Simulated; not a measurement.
# PbTiO3, r2SCAN with spin-orbit coupling: a self-consistent calculation at fixed positions

Program: an electronic-structure code (development build), plane waves with its own PAW datasets. The cell is strained, with displaced atoms. It was generated, and needn't be a real material.

## Input

Lengths are in Å, energies in eV and positions fractional. Keys for the starting density, mixing and convergence are left out.

```yaml
crystal:
  lattice:
    - [3.819838, -0.007018, -0.081223]
    - [-0.007018, 3.802154, -0.150629]
    - [-0.081223, -0.150629, 4.131636]
  atoms:
    - { symbol: Pb, position: [0.983967, 0.025425, 0.962425] }
    - { symbol: Ti, position: [0.534207, 0.511917, 0.49418], spin: 1, spin_axis: [-0.01964, -0.03643, 0.99914] }
    - { symbol: O, position: [0.999335, 0.484423, 0.470912] }
    - { symbol: O, position: [0.519589, 0.003025, 0.529132] }
    - { symbol: O, position: [0.480465, 0.450201, 0.943141] }
kpoints:
  mp_grid: { grid: [5, 5, 5], shift: [0.5, 0.5, 0.0] }
magnetization:
  noncollinear: true
  spin_orbit: true
scf:
  occupations: { method: methfessel_paxton, width: 0.0396 }
hamiltonian:
  pseudopotentials: { kind: paw_fr }
  xc: r2scan
basis:
  ecutwfc: 500
```

## Result

- Free energy: -16100.3955 eV per cell, -3220.0791 eV per atom (its zero depends on the PAW datasets)
- Energy extrapolated to zero smearing: -16100.3955 eV per cell
- Valence electrons: 44
- k-points at the start of the run: 125
- Spin: spinor wavefunctions, with every site's spin moment under 0.01 μB

Electrons near each atom are the smooth valence density's integral over a sphere (radii in Å: Pb 1.40, Ti 1.40, O 0.95). The spheres may overlap, only waves up to 11 Å⁻¹ are summed, and the values aren't ionic charges.

| Atom | Electrons |
|---|---|
| Pb 1 | 11.86 |
| Ti 2 | 12.24 |
| O 3 | 5.79 |
| O 4 | 5.79 |
| O 5 | 5.71 |

Long-wave Fourier components of the smooth valence density, as the integral over the cell of the density times exp(-iG·r), in electrons:

| h k l | d, Å | Re | Im |
|---|---|---|---|
| 0 0 1 | 4.120 | -4.77 | 3.76 |
| 1 0 0 | 3.817 | -4.12 | 2.74 |
| 0 1 0 | 3.794 | -4.13 | -2.91 |
| 0 1 -1 | 2.903 | 9.18 | -4.39 |
| 1 0 -1 | 2.859 | 9.48 | -0.60 |
| 1 0 1 | 2.744 | 9.07 | -3.07 |
| 1 -1 0 | 2.699 | 8.67 | 0.79 |
| 0 1 1 | 2.691 | 9.80 | -0.36 |
| 1 1 0 | 2.683 | 8.32 | -0.35 |
| 1 1 -1 | 2.338 | 11.0 | 0.40 |
| 1 -1 1 | 2.284 | 9.77 | 3.02 |
| 1 -1 -1 | 2.232 | 9.69 | -1.45 |
| 1 1 1 | 2.168 | 8.59 | 4.52 |
| 0 0 2 | 2.060 | 17.4 | 4.50 |

This state isn't known to be the ground state.
